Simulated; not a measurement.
# DyMn3, a composed functional: a self-consistent calculation at fixed positions

Program: an electronic-structure code (development build), plane waves with its own PAW datasets. The cell is a known structure type with other elements put in, at an estimated volume. It was generated, and needn't be a real material.

## Input

Lengths are in Å, energies in eV and positions fractional. Keys for the starting density, mixing and convergence are left out.

```yaml
crystal:
  lattice:
    - [3.96709599, 0.0, 0.0]
    - [0.0, 3.96709599, 0.0]
    - [0.0, 0.0, 3.96709599]
  atoms:
    - { symbol: Dy, position: [0.0, 0.0, 0.0], spin: 5.0 }
    - { symbol: Mn, position: [0.0, 0.5, 0.5], spin: -4.5 }
    - { symbol: Mn, position: [0.5, 0.0, 0.5], spin: 4.5 }
    - { symbol: Mn, position: [0.5, 0.5, 0.0], spin: -4.5 }
kpoints:
  mp_grid: { grid: [3, 3, 3], shift: [0, 0, 0] }
magnetization:
  spin_polarized: true
scf:
  occupations: { method: fermi_dirac }
hamiltonian:
  pseudopotentials: { kind: paw }
  xc:
    exchange: pbe
    correlation: pbe
    exx: [{ coeff: 0.243, omega: 0.632 }, { coeff: 0.031 }]
basis:
  ecutwfc: 420
```

## Result

The hybrid ran on the mesh above. Its free energy and density were then corrected to a 5×5×5 mesh, by adding the change that a PBE run showed between the two meshes.

- Free energy: -22298.8688 eV per cell, -5574.7172 eV per atom (its zero depends on the PAW datasets)
- Valence electrons: 65
- Spin: collinear
- Total spin moment of the cell: about -5.4 μB

Electrons near each atom are the smooth valence density's integral over a sphere (radii in Å: Dy 1.40, Mn 1.40). The spheres may overlap, only waves up to 11 Å⁻¹ are summed, and the values aren't ionic charges. The spin moments are the program's own, from other spheres that don't overlap.

| Atom | Electrons | Spin moment, μB |
|---|---|---|
| Dy 1 | 18.25 | 5.42 |
| Mn 2 | 14.44 | -3.61 |
| Mn 3 | 14.43 | -3.61 |
| Mn 4 | 14.44 | -3.61 |

Long-wave Fourier components of the smooth valence density, as its integral over the cell times exp(-iG·r), in electrons:

| h k l | d, Å | Re | Im |
|---|---|---|---|
| 0 0 1 | 3.967 | 2.96 | 0.00 |
| 0 1 0 | 3.967 | 2.95 | 0.00 |
| 1 0 0 | 3.967 | 2.96 | 0.00 |
| 0 1 1 | 2.805 | 1.99 | 0.00 |
| 0 1 -1 | 2.805 | 1.99 | 0.00 |
| 1 0 1 | 2.805 | 1.99 | 0.00 |
| 1 0 -1 | 2.805 | 2.00 | 0.00 |
| 1 1 0 | 2.805 | 1.99 | 0.00 |
| 1 -1 0 | 2.805 | 1.99 | 0.00 |
| 1 1 1 | 2.290 | 35.3 | 0.00 |
| 1 1 -1 | 2.290 | 35.4 | 0.00 |
| 1 -1 1 | 2.290 | 35.3 | 0.00 |
| 1 -1 -1 | 2.290 | 35.4 | 0.00 |
| 0 0 2 | 1.984 | 30.7 | 0.00 |

This state isn't known to be the ground state. An open f shell has many self-consistent states, and a run often ends in a higher one.
